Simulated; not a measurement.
# Pb2Ag2Br2O2, PBE: a self-consistent calculation at fixed positions

Program: an electronic-structure code (development build), plane waves with its own PAW datasets. The cell is strained, with displaced atoms. It was generated, and needn't be a real material.

## Input

Lengths are in Å, energies in eV and positions fractional. Keys for the starting density, mixing and convergence are left out.

```yaml
crystal:
  lattice:
    - [4.059198, -0.026145, -0.0185]
    - [-0.026145, 4.024475, -0.002385]
    - [-0.051443, -0.006633, 11.16739]
  atoms:
    - { symbol: Pb, position: [0.242196, 0.239864, 0.886498] }
    - { symbol: Pb, position: [0.750907, 0.753271, 0.116124] }
    - { symbol: Ag, position: [0.25092, 0.235017, 0.344555] }
    - { symbol: Ag, position: [0.76293, 0.758207, 0.654838] }
    - { symbol: Br, position: [0.219743, 0.261743, 0.596461] }
    - { symbol: Br, position: [0.759944, 0.742298, 0.3953] }
    - { symbol: O, position: [0.75659, 0.243873, 0.000126] }
    - { symbol: O, position: [0.258426, 0.753013, 0.002058] }
kpoints:
  mp_grid: { grid: [5, 5, 2], shift: [0.0, 0.5, 0.0] }
magnetization:
  spin_polarized: false
scf:
  occupations: { method: fermi_dirac }
  lower_state_search: "off"
hamiltonian:
  pseudopotentials: { kind: paw }
  xc: pbe
basis:
  ecutwfc: 420
```

## Result

- Free energy: -45694.3306 eV per cell, -5711.7913 eV per atom (its zero depends on the PAW datasets)
- Energy extrapolated to zero smearing: -45694.3253 eV per cell
- Valence electrons: 92
- k-points at the start of the run: 26
- Spin: not polarised

Electrons near each atom are the smooth valence density's integral over a sphere (radii in Å: Pb 1.40, Ag 1.40, Br 1.40, O 0.95). The spheres may overlap, only waves up to 11 Å⁻¹ are summed, and the values aren't ionic charges.

| Atom | Electrons |
|---|---|
| Pb 1 | 11.91 |
| Pb 2 | 11.92 |
| Ag 3 | 17.83 |
| Ag 4 | 17.82 |
| Br 5 | 6.07 |
| Br 6 | 6.08 |
| O 7 | 5.57 |
| O 8 | 5.57 |

Long-wave Fourier components of the smooth valence density, as its integral over the cell times exp(-iG·r), in electrons:

| h k l | d, Å | Re | Im |
|---|---|---|---|
| 0 0 1 | 11.167 | 0.49 | -0.56 |
| 0 0 2 | 5.583 | 5.16 | -0.08 |
| 1 0 0 | 4.059 | 2.69 | 0.04 |
| 0 1 0 | 4.024 | 2.74 | 0.07 |
| 1 0 -1 | 3.826 | 5.96 | -1.63 |
| 1 0 1 | 3.804 | -8.24 | 1.55 |
| 0 1 -1 | 3.787 | 7.01 | 0.27 |
| 0 1 1 | 3.784 | -6.87 | -0.34 |
| 0 0 3 | 3.722 | 30.6 | 0.40 |
| 1 0 -2 | 3.297 | -34.9 | 0.69 |
| 1 0 2 | 3.269 | 34.5 | -1.59 |
| 0 1 -2 | 3.267 | -35.2 | -1.44 |
| 0 1 2 | 3.263 | 34.2 | 0.44 |
| 1 -1 0 | 2.876 | 35.2 | -0.71 |

This state isn't known to be the ground state.
